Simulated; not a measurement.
# S2Au2, PBE: a self-consistent calculation at fixed positions

Program: an electronic-structure code (development build), plane waves with its own PAW datasets. The cell is a known structure type with other elements put in, at an estimated volume, with no exact symmetry. It was generated, and needn't be a real material.

## Input

Lengths are in Å, energies in eV and positions fractional. Keys for the starting density, mixing and convergence are left out.

```yaml
crystal:
  lattice:
    - [0.00056657, 3.62012833, 0.00268943]
    - [4.09127802, -1.80941882, 0.00434369]
    - [1.68542213, -0.00415181, -5.86763994]
  atoms:
    - { symbol: S, position: [0.215451, 0.365643, 0.23255] }
    - { symbol: S, position: [0.801815, 0.684667, 0.740869] }
    - { symbol: Au, position: [0.472853, 0.99636, 0.485127] }
    - { symbol: Au, position: [0.955499, 0.985926, 0.025556] }
kpoints:
  mp_grid: { grid: [6, 5, 3], shift: [0.0, 0.5, 0.5] }
magnetization:
  spin_polarized: false
scf:
  occupations: { method: methfessel_paxton, width: 0.0398 }
  lower_state_search: "off"
hamiltonian:
  pseudopotentials: { kind: paw }
  xc: pbe
basis:
  ecutwfc: 420
```

## Result

- Free energy: -28102.4543 eV per cell, -7025.6136 eV per atom (its zero depends on the PAW datasets)
- Energy extrapolated to zero smearing: -28102.4543 eV per cell
- Valence electrons: 50
- k-points at the start of the run: 46
- Spin: not polarised

Electrons near each atom are the smooth valence density's integral over a sphere (radii in Å: S 1.32, Au 1.40). The spheres may overlap, only waves up to 11 Å⁻¹ are summed, and the values aren't ionic charges.

| Atom | Electrons |
|---|---|
| S 1 | 5.31 |
| S 2 | 5.24 |
| Au 3 | 17.77 |
| Au 4 | 17.87 |

Long-wave Fourier components of the smooth valence density, as its integral over the cell times exp(-iG·r), in electrons:

| h k l | d, Å | Re | Im |
|---|---|---|---|
| 0 0 1 | 5.870 | 0.14 | -4.14 |
| 0 1 0 | 3.934 | 24.3 | 2.14 |
| 0 1 1 | 3.784 | -5.78 | -2.16 |
| 1 0 0 | 3.290 | 1.30 | 1.25 |
| 1 -1 0 | 3.288 | 3.81 | 0.93 |
| 1 -1 -1 | 3.022 | 19.0 | 4.60 |
| 1 0 1 | 3.020 | 18.0 | 4.30 |
| 0 0 2 | 2.935 | 17.3 | -2.32 |
| 0 1 -1 | 2.918 | 3.61 | 2.63 |
| 0 1 2 | 2.741 | 23.0 | -0.26 |
| 1 0 -1 | 2.740 | 24.5 | 4.85 |
| 1 -1 1 | 2.736 | 24.3 | 3.48 |
| 1 -1 -2 | 2.328 | -3.11 | 4.86 |
| 1 0 2 | 2.325 | -0.32 | -3.58 |

This state isn't known to be the ground state.
